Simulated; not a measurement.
# CoO8, r2SCAN: a self-consistent calculation at fixed positions

Program: an electronic-structure code (development build), plane waves with its own PAW datasets. The cell is a known structure type with other elements put in, then strained and with its atoms displaced. It was generated, and needn't be a real material.

## Input

Lengths are in Å, energies in eV and positions fractional. Keys for the starting density, mixing and convergence are left out.

```yaml
crystal:
  lattice:
    - [-0.093027, 3.429809, -0.059593]
    - [4.440075, -1.837632, 0.034805]
    - [2.303862, 0.040152, -6.059319]
  atoms:
    - { symbol: Co, position: [0.986231, 0.999852, 0.998764] }
    - { symbol: O, position: [0.821932, 0.610571, 0.653961] }
    - { symbol: O, position: [0.210072, 0.393028, 0.346124] }
    - { symbol: O, position: [0.668781, 0.306541, 0.885987] }
    - { symbol: O, position: [0.354668, 0.687333, 0.109821] }
    - { symbol: O, position: [0.981919, 0.928753, 0.714305] }
    - { symbol: O, position: [0.044264, 0.068635, 0.278066] }
    - { symbol: O, position: [0.701029, 0.379745, 0.436734] }
    - { symbol: O, position: [0.326817, 0.613207, 0.561938] }
kpoints:
  mp_grid: { grid: [6, 5, 3], shift: [0.0, 0.5, 0.0] }
magnetization:
  spin_polarized: false
scf:
  occupations: { method: fermi_dirac }
  lower_state_search: "off"
hamiltonian:
  pseudopotentials: { kind: paw }
  xc: r2scan
basis:
  ecutwfc: 500
```

## Result

- Free energy: -9648.3725 eV per cell, -1072.0414 eV per atom (its zero depends on the PAW datasets)
- Energy extrapolated to zero smearing: -9648.2680 eV per cell
- Valence electrons: 65
- k-points at the start of the run: 46
- Spin: not polarised

Electrons near each atom are the smooth valence density's integral over a sphere (radii in Å: Co 1.39, O 0.95). The spheres may overlap, only waves up to 11 Å⁻¹ are summed, and the values aren't ionic charges.

| Atom | Electrons |
|---|---|
| Co 1 | 16.51 |
| O 2 | 5.34 |
| O 3 | 5.32 |
| O 4 | 5.44 |
| O 5 | 5.44 |
| O 6 | 5.44 |
| O 7 | 5.41 |
| O 8 | 5.27 |
| O 9 | 5.27 |

Long-wave Fourier components of the smooth valence density, as its integral over the cell times exp(-iG·r), in electrons:

| h k l | d, Å | Re | Im |
|---|---|---|---|
| 0 0 1 | 6.059 | 5.30 | 0.13 |
| 0 1 1 | 4.150 | 14.7 | 0.14 |
| 0 1 0 | 4.102 | 4.73 | -0.08 |
| 1 -1 0 | 3.234 | 16.0 | 0.88 |
| 1 0 0 | 3.091 | 15.6 | 0.77 |
| 0 0 2 | 3.030 | 9.15 | -0.10 |
| 0 1 2 | 2.999 | 20.3 | 0.12 |
| 1 -1 -1 | 2.990 | -1.55 | 2.31 |
| 1 0 1 | 2.958 | -0.81 | 2.12 |
| 0 1 -1 | 2.946 | 22.2 | -0.11 |
| 1 -1 1 | 2.734 | 16.8 | 0.67 |
| 1 0 -1 | 2.586 | 16.4 | 0.42 |
| 1 0 2 | 2.368 | -2.98 | 1.65 |
| 1 -1 -2 | 2.340 | -2.23 | 2.58 |

This state isn't known to be the ground state.
